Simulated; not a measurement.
# FeF6Rb2K, PBE: a self-consistent calculation at fixed positions

Program: an electronic-structure code (development build), plane waves with its own PAW datasets. The cell is disordered. It was generated, and needn't be a real material.

## Input

Lengths are in Å, energies in eV and positions fractional. Keys for the starting density, mixing and convergence are left out.

```yaml
crystal:
  lattice:
    - [4.684934, -0.356491, -0.692944]
    - [-0.115023, 6.370647, -0.001695]
    - [0.471013, 0.625316, 6.414817]
  atoms:
    - { symbol: Fe, position: [0.575269, 0.381289, 0.351975] }
    - { symbol: F, position: [0.679131, 0.352525, 0.688511] }
    - { symbol: F, position: [0.456227, 0.743388, 0.168928] }
    - { symbol: F, position: [0.260144, 0.355402, 0.583664] }
    - { symbol: F, position: [0.214985, 0.120484, 0.471604] }
    - { symbol: F, position: [0.269076, 0.599225, 0.446868] }
    - { symbol: F, position: [0.393547, 0.548814, 0.777058] }
    - { symbol: Rb, position: [0.32963, 0.123526, 0.961797] }
    - { symbol: Rb, position: [0.695258, 0.906694, 0.534552] }
    - { symbol: K, position: [0.953821, 0.593469, 0.006451] }
kpoints:
  mp_grid: { grid: [4, 3, 3], shift: [0.5, 0.0, 0.0] }
magnetization:
  spin_polarized: false
scf:
  occupations: { method: fermi_dirac }
  lower_state_search: "off"
hamiltonian:
  pseudopotentials: { kind: paw }
  xc: pbe
basis:
  ecutwfc: 420
```

## Result

- Free energy: -17394.4664 eV per cell, -1739.4466 eV per atom (its zero depends on the PAW datasets)
- Energy extrapolated to zero smearing: -17394.1620 eV per cell
- Valence electrons: 85
- k-points at the start of the run: 18
- Spin: not polarised

Electrons near each atom are the smooth valence density's integral over a sphere (radii in Å: Fe 1.40, F 0.96, Rb 1.40, K 1.40). The spheres may overlap, only waves up to 11 Å⁻¹ are summed, and the values aren't ionic charges.

| Atom | Electrons |
|---|---|
| Fe 1 | 14.96 |
| F 2 | 6.65 |
| F 3 | 6.64 |
| F 4 | 6.59 |
| F 5 | 6.63 |
| F 6 | 6.61 |
| F 7 | 6.62 |
| Rb 8 | 7.47 |
| Rb 9 | 7.48 |
| K 10 | 7.84 |

Long-wave Fourier components of the smooth valence density, as its integral over the cell times exp(-iG·r), in electrons:

| h k l | d, Å | Re | Im |
|---|---|---|---|
| 0 0 1 | 6.416 | -18.0 | -1.69 |
| 0 1 0 | 6.319 | -21.3 | -9.17 |
| 1 0 0 | 4.716 | -24.7 | -10.4 |
| 0 1 1 | 4.716 | 7.97 | 12.0 |
| 0 1 -1 | 4.316 | -1.12 | 12.5 |
| 1 -1 0 | 3.946 | 9.33 | -5.75 |
| 1 0 -1 | 3.938 | 6.93 | -4.09 |
| 1 0 1 | 3.676 | 10.2 | 7.51 |
| 1 1 0 | 3.633 | 7.34 | 4.80 |
| 1 -1 -1 | 3.549 | -6.48 | -7.44 |
| 0 0 2 | 3.208 | 10.0 | 4.75 |
| 1 -1 1 | 3.200 | -15.4 | -3.25 |
| 1 1 -1 | 3.168 | -5.42 | -3.80 |
| 0 2 0 | 3.160 | 2.75 | 2.44 |

This state isn't known to be the ground state.
